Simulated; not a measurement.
# SnH3Cl, PBE: a self-consistent calculation at fixed positions

Program: an electronic-structure code (development build), plane waves with its own PAW datasets. The system is an isolated atom, molecule or cluster in a periodic box.

## Input

Lengths are in Å, energies in eV and positions fractional. Keys for the starting density, mixing and convergence are left out.

```yaml
crystal:
  lattice:
    - [11.509751, 0.0, 0.0]
    - [0.0, 11.593248, 0.0]
    - [0.0, 0.0, 11.17042]
  atoms:
    - { symbol: Sn, position: [0.496012361, 0.465307603, 0.495335344] }
    - { symbol: H, position: [0.61849413, 0.522734609, 0.425687578] }
    - { symbol: Cl, position: [0.38150587, 0.621241828, 0.578909321] }
    - { symbol: H, position: [0.417565592, 0.390295395, 0.393095104] }
    - { symbol: H, position: [0.541497938, 0.378758172, 0.606904896] }
kpoints:
  mp_grid: { grid: [1, 1, 1], shift: [0.0, 0.0, 0.0] }
magnetization:
  spin_polarized: false
scf:
  occupations: { method: fermi_dirac }
  lower_state_search: "off"
hamiltonian:
  pseudopotentials: { kind: paw }
  xc: pbe
basis:
  ecutwfc: 420
```

## Result

- Free energy: -7151.4716 eV per cell, -1430.2943 eV per atom (its zero depends on the PAW datasets)
- Energy extrapolated to zero smearing: -7151.4716 eV per cell
- Valence electrons: 24
- k-points at the start of the run: 1
- Spin: not polarised

Electrons near each atom are the smooth valence density's integral over a sphere (radii in Å: Sn 1.40, H 0.66, Cl 1.28). The spheres may overlap, only waves up to 11 Å⁻¹ are summed, and the values aren't ionic charges.

| Atom | Electrons |
|---|---|
| Sn 1 | 12.48 |
| H 2 | 0.64 |
| Cl 3 | 6.17 |
| H 4 | 0.66 |
| H 5 | 0.67 |

Long-wave Fourier components of the smooth valence density, as its integral over the cell times exp(-iG·r), in electrons:

| h k l | d, Å | Re | Im |
|---|---|---|---|
| 0 1 0 | 11.593 | -20.2 | 0.74 |
| 1 0 0 | 11.510 | -20.7 | -4.53 |
| 0 0 1 | 11.170 | -21.5 | 2.42 |
| 1 1 0 | 8.168 | 20.5 | 3.52 |
| 1 -1 0 | 8.168 | 15.0 | 2.57 |
| 0 1 1 | 8.044 | 16.2 | -1.80 |
| 0 1 -1 | 8.044 | 20.5 | 1.05 |
| 1 0 1 | 8.016 | 20.6 | 2.12 |
| 1 0 -1 | 8.016 | 16.8 | 5.43 |
| 1 1 1 | 6.593 | -18.5 | -0.54 |
| 1 1 -1 | 6.593 | -18.6 | -5.81 |
| 1 -1 1 | 6.593 | -16.8 | -2.67 |
| 1 -1 -1 | 6.593 | -11.1 | -1.13 |
| 0 2 0 | 5.797 | 11.9 | 0.54 |

This state isn't known to be the ground state.
